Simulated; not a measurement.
# V2N2, r2SCAN +U: a self-consistent calculation at fixed positions

Program: an electronic-structure code (development build), plane waves with its own PAW datasets. The cell is a known structure type with other elements put in, at an estimated volume. It was generated, and needn't be a real material.

## Input

Lengths are in Å, energies in eV and positions fractional. Keys for the starting density, mixing and convergence are left out.

```yaml
crystal:
  lattice:
    - [4.21865267, 2.10932634, 2.10932634]
    - [2.10932634, 4.21865267, 2.10932634]
    - [2.10932634, 2.10932634, 4.21865267]
  atoms:
    - { symbol: V, position: [0.0, 0.0, 0.0], spin: 2.0 }
    - { symbol: V, position: [0.5, 0.5, 0.5], spin: -2.0 }
    - { symbol: "N", position: [0.25, 0.25, 0.25] }
    - { symbol: "N", position: [0.75, 0.75, 0.75] }
kpoints:
  mp_grid: { grid: [7, 7, 7], shift: [0.0, 0.0, 0.0] }
magnetization:
  spin_polarized: true
scf:
  occupations: { method: fermi_dirac }
hamiltonian:
  pseudopotentials: { kind: paw }
  xc: r2scan
  hubbard:
    projectors: all-electron-ortho-atomic
    sites: [{ species: V, l: d, u_eff: 2.22 }]
basis:
  ecutwfc: 500
```

## Result

- Free energy: -6605.1714 eV per cell, -1651.2929 eV per atom (its zero depends on the PAW datasets)
- Energy extrapolated to zero smearing: -6605.1696 eV per cell
- Valence electrons: 36
- k-points at the start of the run: 44
- Spin: collinear
- Total spin moment of the cell: about 0.0 μB

Electrons near each atom are the smooth valence density's integral over a sphere (radii in Å: V 1.40, N 1.02). The spheres may overlap, only waves up to 11 Å⁻¹ are summed, and the values aren't ionic charges. The spin moments are the program's own, from other spheres that don't overlap.

| Atom | Electrons | Spin moment, μB |
|---|---|---|
| V 1 | 12.69 | 1.53 |
| V 2 | 12.69 | -1.53 |
| N 3 | 5.09 | 0.00 |
| N 4 | 5.09 | 0.00 |

Long-wave Fourier components of the smooth valence density, as its integral over the cell times exp(-iG·r), in electrons:

| h k l | d, Å | Re | Im |
|---|---|---|---|
| 2 2 2 | 2.436 | 8.45 | 0.00 |
| 1 0 1 | 2.436 | 8.32 | 0.00 |
| 0 1 1 | 2.436 | 8.32 | 0.00 |
| 1 1 0 | 2.436 | 8.32 | 0.00 |
| 1 2 1 | 2.109 | 16.8 | 0.00 |
| 1 1 2 | 2.109 | 16.8 | 0.00 |
| 2 1 1 | 2.109 | 16.8 | 0.00 |
| 2 3 3 | 1.492 | 9.65 | 0.00 |
| 3 3 2 | 1.492 | 9.65 | 0.00 |
| 3 2 3 | 1.492 | 9.65 | 0.00 |
| 0 1 -1 | 1.492 | 9.23 | 0.00 |
| 1 0 -1 | 1.492 | 9.23 | 0.00 |
| 1 -1 0 | 1.492 | 9.23 | 0.00 |
| 3 3 4 | 1.272 | 4.24 | 0.00 |

This state isn't known to be the ground state.
